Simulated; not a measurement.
# O3TiLaMg2H6Au2, a composed functional: a self-consistent calculation at fixed positions

Program: an electronic-structure code (development build), plane waves with its own PAW datasets. The cell is a stack of two films. It was generated, and needn't be a real material.

## Input

Lengths are in Å, energies in eV and positions fractional. Keys for the starting density, mixing and convergence are left out.

```yaml
crystal:
  lattice:
    - [3.845565, 0.043996, -0.148237]
    - [-0.043996, -3.508786, -0.122826]
    - [-0.455422, 0.377353, 11.052251]
  atoms:
    - { symbol: O, position: [0.815338, 0.32953, 0.090692] }
    - { symbol: O, position: [0.332231, 0.839948, 0.089963] }
    - { symbol: O, position: [0.823224, 0.866133, 0.271542] }
    - { symbol: Ti, position: [0.825394, 0.850907, 0.084598] }
    - { symbol: La, position: [0.288904, 0.356986, 0.266583] }
    - { symbol: Mg, position: [0.789543, 0.143592, 0.446072] }
    - { symbol: Mg, position: [0.77534, 0.142317, 0.749628] }
    - { symbol: H, position: [0.284117, 0.643848, 0.447872] }
    - { symbol: H, position: [0.277335, 0.667433, 0.748149] }
    - { symbol: H, position: [0.284253, 0.138812, 0.596388] }
    - { symbol: H, position: [0.280465, 0.153301, 0.888679] }
    - { symbol: H, position: [0.815656, 0.64316, 0.604063] }
    - { symbol: H, position: [0.79957, 0.639617, 0.89901] }
    - { symbol: Au, position: [0.310203, 0.654384, 0.599237] }
    - { symbol: Au, position: [0.292464, 0.661221, 0.891079] }
kpoints:
  mp_grid: { grid: [5, 5, 2], shift: [0.5, 0.5, 0.5] }
magnetization:
  spin_polarized: false
scf:
  occupations: { method: fermi_dirac, width: 0.1484 }
  lower_state_search: "off"
hamiltonian:
  pseudopotentials: { kind: paw }
  xc: { exchange: { b88: 0.37, rpbe: 0.63 }, correlation: pbe }
basis:
  ecutwfc: 420
```

## Result

- Free energy: -40772.4657 eV per cell, -2718.1644 eV per atom (its zero depends on the PAW datasets)
- Energy extrapolated to zero smearing: -40772.3146 eV per cell
- Valence electrons: 105
- k-points at the start of the run: 25
- Spin: not polarised

Electrons near each atom are the smooth valence density's integral over a sphere (radii in Å: O 0.95, Ti 1.40, La 1.40, Mg 1.40, H 0.66, Au 1.40). The spheres may overlap, only waves up to 11 Å⁻¹ are summed, and the values aren't ionic charges.

| Atom | Electrons |
|---|---|
| O 1 | 5.94 |
| O 2 | 5.79 |
| O 3 | 5.70 |
| Ti 4 | 12.87 |
| La 5 | 8.42 |
| Mg 6 | 9.11 |
| Mg 7 | 8.81 |
| H 8 | 0.72 |
| H 9 | 0.83 |
| H 10 | 0.72 |
| H 11 | 0.72 |
| H 12 | 0.64 |
| H 13 | 0.66 |
| Au 14 | 18.42 |
| Au 15 | 18.34 |

Long-wave Fourier components of the smooth valence density, as its integral over the cell times exp(-iG·r), in electrons:

| h k l | d, Å | Re | Im |
|---|---|---|---|
| 0 0 1 | 11.006 | 7.20 | 3.57 |
| 0 0 2 | 5.503 | 3.85 | -9.15 |
| 1 0 0 | 3.835 | -1.48 | -5.91 |
| 1 0 -1 | 3.716 | -11.9 | 7.60 |
| 0 0 3 | 3.669 | -4.71 | 3.66 |
| 1 0 1 | 3.534 | 16.4 | -6.73 |
| 0 1 0 | 3.502 | -0.88 | 17.4 |
| 0 1 -1 | 3.407 | 7.78 | 18.4 |
| 1 0 -2 | 3.273 | -4.10 | -3.62 |
| 0 1 1 | 3.271 | -5.77 | 1.61 |
| 0 1 -2 | 3.053 | -10.0 | 10.0 |
| 1 0 2 | 3.033 | 1.30 | -4.10 |
| 0 1 2 | 2.864 | 4.51 | 7.10 |
| 1 0 -3 | 2.765 | -36.2 | 9.47 |

This state isn't known to be the ground state.
